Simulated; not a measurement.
# Ge2Ti6, PBE: a self-consistent calculation at fixed positions

Program: an electronic-structure code (development build), plane waves with its own PAW datasets. The cell is a known structure type with other elements put in, at an estimated volume. It was generated, and needn't be a real material.

## Input

Lengths are in Å, energies in eV and positions fractional. Keys for the starting density, mixing and convergence are left out.

```yaml
crystal:
  lattice:
    - [5.182281, 0.0, 0.0]
    - [0.0, 5.182281, 0.0]
    - [0.0, 0.0, 5.182281]
  atoms:
    - { symbol: Ge, position: [0.0, 0.0, 0.0] }
    - { symbol: Ge, position: [0.5, 0.5, 0.5] }
    - { symbol: Ti, position: [0.25, 0.0, 0.5] }
    - { symbol: Ti, position: [0.5, 0.75, 0.0] }
    - { symbol: Ti, position: [0.75, 0.0, 0.5] }
    - { symbol: Ti, position: [0.5, 0.25, 0.0] }
    - { symbol: Ti, position: [0.0, 0.5, 0.75] }
    - { symbol: Ti, position: [0.0, 0.5, 0.25] }
kpoints:
  mp_grid: { grid: [4, 4, 4], shift: [0.5, 0.5, 0.5] }
magnetization:
  spin_polarized: false
scf:
  occupations: { method: methfessel_paxton, width: 0.0797 }
  lower_state_search: "off"
hamiltonian:
  pseudopotentials: { kind: paw }
  xc: pbe
basis:
  ecutwfc: 420
```

## Result

- Free energy: -23590.9980 eV per cell, -2948.8747 eV per atom (its zero depends on the PAW datasets)
- Energy extrapolated to zero smearing: -23590.9957 eV per cell
- Valence electrons: 100
- k-points at the start of the run: 4
- Spin: not polarised

Electrons near each atom are the smooth valence density's integral over a sphere (radii in Å: Ge 1.40, Ti 1.40). The spheres may overlap, only waves up to 11 Å⁻¹ are summed, and the values aren't ionic charges.

| Atom | Electrons |
|---|---|
| Ge 1 | 13.06 |
| Ge 2 | 13.06 |
| Ti 3 | 10.86 |
| Ti 4 | 10.86 |
| Ti 5 | 10.86 |
| Ti 6 | 10.86 |
| Ti 7 | 10.86 |
| Ti 8 | 10.86 |

Long-wave Fourier components of the smooth valence density, as the integral over the cell of the density times exp(-iG·r), in electrons:

| h k l | d, Å | Re | Im |
|---|---|---|---|
| 0 1 1 | 3.664 | 4.59 | 0.00 |
| 0 1 -1 | 3.664 | 4.59 | 0.00 |
| 1 0 1 | 3.664 | 4.59 | 0.00 |
| 1 0 -1 | 3.664 | 4.59 | 0.00 |
| 1 1 0 | 3.664 | 4.59 | 0.00 |
| 1 -1 0 | 3.664 | 4.59 | 0.00 |
| 0 0 2 | 2.591 | 30.7 | 0.00 |
| 0 2 0 | 2.591 | 30.7 | 0.00 |
| 2 0 0 | 2.591 | 30.7 | 0.00 |
| 0 1 2 | 2.318 | 22.7 | 0.00 |
| 0 1 -2 | 2.318 | 22.7 | 0.00 |
| 0 2 1 | 2.318 | -22.7 | 0.00 |
| 0 2 -1 | 2.318 | -22.7 | 0.00 |
| 1 0 2 | 2.318 | -22.7 | 0.00 |

This state isn't known to be the ground state.
